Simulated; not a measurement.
# Mg3Tm3Ga3, PBE: a self-consistent calculation at fixed positions

Program: an electronic-structure code (development build), plane waves with its own PAW datasets. The cell matches entry 7222783 of the Crystallography Open Database, at 1.014 times its volume per atom.

## Input

Lengths are in Å, energies in eV and positions fractional. Keys for the starting density, mixing and convergence are left out.

```yaml
crystal:
  lattice:
    - [7.21959945, 0.0, 0.0]
    - [-3.60979972, 6.25235399, 0.0]
    - [0.0, 0.0, 4.40008712]
  atoms:
    - { symbol: Mg, position: [0.2433, 0.0, 0.5] }
    - { symbol: Mg, position: [0.7567, 0.7567, 0.5] }
    - { symbol: Mg, position: [0.0, 0.2433, 0.5] }
    - { symbol: Tm, position: [0.57157, 0.0, 0.0] }
    - { symbol: Tm, position: [0.42843, 0.42843, 0.0] }
    - { symbol: Tm, position: [0.0, 0.57157, 0.0] }
    - { symbol: Ga, position: [0.6667, 0.3333, 0.5] }
    - { symbol: Ga, position: [0.3333, 0.6667, 0.5] }
    - { symbol: Ga, position: [0.0, 0.0, 0.0] }
kpoints:
  mp_grid: { grid: [3, 3, 4], shift: [0.0, 0.0, 0.5] }
magnetization:
  spin_polarized: true
scf:
  occupations: { method: fermi_dirac }
hamiltonian:
  pseudopotentials: { kind: paw }
  xc: pbe
basis:
  ecutwfc: 420
```

## Result

- Free energy: -55859.3033 eV per cell, -6206.5893 eV per atom (its zero depends on the PAW datasets)
- Energy extrapolated to zero smearing: -55858.9334 eV per cell
- Valence electrons: 138
- k-points at the start of the run: 18 (the crystal's symmetry wasn't imposed)
- Spin: collinear
- Total spin moment of the cell: about 4.3 μB

Electrons near each atom are the smooth valence density's integral over a sphere (radii in Å: Mg 1.40, Tm 1.40, Ga 1.40). The spheres may overlap, only waves up to 11 Å⁻¹ are summed, and the values aren't ionic charges. The spin moments are the program's own, from other spheres that don't overlap.

| Atom | Electrons | Spin moment, μB |
|---|---|---|
| Mg 1 | 9.00 | 0.00 |
| Mg 2 | 9.00 | 0.00 |
| Mg 3 | 9.00 | 0.00 |
| Tm 4 | 20.83 | 1.40 |
| Tm 5 | 20.83 | 1.40 |
| Tm 6 | 20.83 | 1.40 |
| Ga 7 | 12.13 | 0.00 |
| Ga 8 | 12.13 | 0.00 |
| Ga 9 | 12.13 | 0.00 |

Long-wave Fourier components of the smooth valence density, as its integral over the cell times exp(-iG·r), in electrons:

| h k l | d, Å | Re | Im |
|---|---|---|---|
| 1 0 0 | 6.252 | -6.79 | 0.00 |
| 1 -1 0 | 6.252 | -6.80 | 0.00 |
| 0 1 0 | 6.252 | -6.79 | 0.00 |
| 0 0 1 | 4.400 | 20.7 | 0.00 |
| 2 -1 0 | 3.610 | 2.77 | -13.9 |
| 1 1 0 | 3.610 | 2.77 | 13.9 |
| 1 -2 0 | 3.610 | 2.77 | 13.9 |
| 1 0 1 | 3.598 | -2.16 | 0.00 |
| 1 0 -1 | 3.598 | -2.16 | 0.00 |
| 1 -1 1 | 3.598 | -2.15 | 0.00 |
| 1 -1 -1 | 3.598 | -2.15 | 0.00 |
| 0 1 1 | 3.598 | -2.16 | 0.00 |
| 0 1 -1 | 3.598 | -2.16 | 0.00 |
| 2 0 0 | 3.126 | 28.9 | 0.00 |

This state isn't known to be the ground state. An open f shell has many self-consistent states, and a run often ends in a higher one.
